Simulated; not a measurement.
# Br3CsGe, r2SCAN: a self-consistent calculation at fixed positions

Program: an electronic-structure code (development build), plane waves with its own PAW datasets. The cell is a known structure type with other elements put in, at an estimated volume. It was generated, and needn't be a real material.

## Input

Lengths are in Å, energies in eV and positions fractional. Keys for the starting density, mixing and convergence are left out.

```yaml
crystal:
  lattice:
    - [3.956495, 2.284279, 3.348219]
    - [-3.956495, 2.284279, 3.348219]
    - [0.0, -4.568568, 3.348219]
  atoms:
    - { symbol: Br, position: [0.50693, 0.99874, 0.50693] }
    - { symbol: Br, position: [0.50693, 0.50693, 0.99874] }
    - { symbol: Br, position: [0.99874, 0.50693, 0.50693] }
    - { symbol: Cs, position: [0.01, 0.01, 0.01] }
    - { symbol: Ge, position: [0.53943, 0.53943, 0.53943] }
kpoints:
  mp_grid: { grid: [3, 3, 3], shift: [0.5, 0.5, 0.5] }
magnetization:
  spin_polarized: false
scf:
  occupations: { method: fermi_dirac }
  lower_state_search: "off"
hamiltonian:
  pseudopotentials: { kind: paw }
  xc: r2scan
basis:
  ecutwfc: 500
```

## Result

- Free energy: -18373.4713 eV per cell, -3674.6943 eV per atom (its zero depends on the PAW datasets)
- Energy extrapolated to zero smearing: -18373.4712 eV per cell
- Valence electrons: 44
- k-points at the start of the run: 6
- Spin: not polarised

Electrons near each atom are the smooth valence density's integral over a sphere (radii in Å: Br 1.40, Cs 1.40, Ge 1.40). The spheres may overlap, only waves up to 11 Å⁻¹ are summed, and the values aren't ionic charges.

| Atom | Electrons |
|---|---|
| Br 1 | 6.10 |
| Br 2 | 6.10 |
| Br 3 | 6.10 |
| Cs 4 | 6.67 |
| Ge 5 | 12.47 |

Long-wave Fourier components of the smooth valence density, as its integral over the cell times exp(-iG·r), in electrons:

| h k l | d, Å | Re | Im |
|---|---|---|---|
| 0 1 0 | 5.661 | -11.0 | 3.10 |
| 0 0 1 | 5.661 | -11.0 | 3.10 |
| 1 0 0 | 5.661 | -11.0 | 3.10 |
| 0 1 1 | 4.051 | 9.90 | -5.85 |
| 1 1 0 | 4.051 | 9.90 | -5.85 |
| 1 0 1 | 4.051 | 9.90 | -5.85 |
| 0 1 -1 | 3.957 | 11.1 | 0.00 |
| 1 0 -1 | 3.957 | 11.1 | 0.00 |
| 1 -1 0 | 3.957 | 11.1 | 0.00 |
| 1 1 1 | 3.348 | 6.44 | 5.32 |
| 1 1 -1 | 3.243 | 3.65 | 1.96 |
| 1 -1 1 | 3.243 | 3.65 | 1.96 |
| 1 -1 -1 | 3.243 | 3.65 | -1.96 |
| 0 2 0 | 2.830 | 18.4 | -5.06 |

This state isn't known to be the ground state.
